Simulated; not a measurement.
# BiNaSe2, r2SCAN: a self-consistent calculation at fixed positions

Program: an electronic-structure code (development build), plane waves with its own PAW datasets. The cell is a known structure type with other elements put in, at an estimated volume. It was generated, and needn't be a real material.

## Input

Lengths are in Å, energies in eV and positions fractional. Keys for the starting density, mixing and convergence are left out.

```yaml
crystal:
  lattice:
    - [2.051543, 3.553371, 0.0]
    - [-2.051543, 3.553371, 0.0]
    - [0.0, -2.368914, 7.31761]
  atoms:
    - { symbol: Bi, position: [0.0, 0.0, 0.0] }
    - { symbol: Na, position: [0.5, 0.5, 0.5] }
    - { symbol: Se, position: [0.73773, 0.73773, 0.21319] }
    - { symbol: Se, position: [0.26227, 0.26227, 0.78681] }
kpoints:
  mp_grid: { grid: [5, 5, 3], shift: [0.5, 0.5, 0.0] }
magnetization:
  spin_polarized: false
scf:
  occupations: { method: fermi_dirac }
  lower_state_search: "off"
hamiltonian:
  pseudopotentials: { kind: paw }
  xc: r2scan
basis:
  ecutwfc: 500
```

## Result

- Free energy: -24859.0486 eV per cell, -6214.7622 eV per atom (its zero depends on the PAW datasets)
- Energy extrapolated to zero smearing: -24859.0486 eV per cell
- Valence electrons: 56
- k-points at the start of the run: 24
- Spin: not polarised

Electrons near each atom are the smooth valence density's integral over a sphere (radii in Å: Bi 1.40, Na 1.40, Se 1.40). The spheres may overlap, only waves up to 11 Å⁻¹ are summed, and the values aren't ionic charges.

| Atom | Electrons |
|---|---|
| Bi 1 | 12.68 |
| Na 2 | 8.21 |
| Se 3 | 15.09 |
| Se 4 | 15.09 |

Long-wave Fourier components of the smooth valence density, as the integral over the cell of the density times exp(-iG·r), in electrons:

| h k l | d, Å | Re | Im |
|---|---|---|---|
| 0 0 1 | 7.318 | 11.6 | 0.00 |
| 0 0 2 | 3.659 | -5.47 | 0.00 |
| 1 1 -1 | 3.508 | 0.20 | 0.00 |
| 0 1 0 | 3.508 | 0.20 | 0.00 |
| 1 0 0 | 3.508 | 0.20 | 0.00 |
| 1 1 0 | 3.381 | -7.50 | 0.00 |
| 0 1 -1 | 3.381 | -7.50 | 0.00 |
| 1 0 -1 | 3.381 | -7.50 | 0.00 |
| 1 1 -2 | 2.983 | 35.2 | 0.00 |
| 0 1 1 | 2.983 | 35.2 | 0.00 |
| 1 0 1 | 2.983 | 35.2 | 0.00 |
| 0 1 -2 | 2.762 | -6.99 | 0.00 |
| 1 0 -2 | 2.762 | -6.99 | 0.00 |
| 1 1 1 | 2.762 | -6.99 | 0.00 |

This state isn't known to be the ground state.
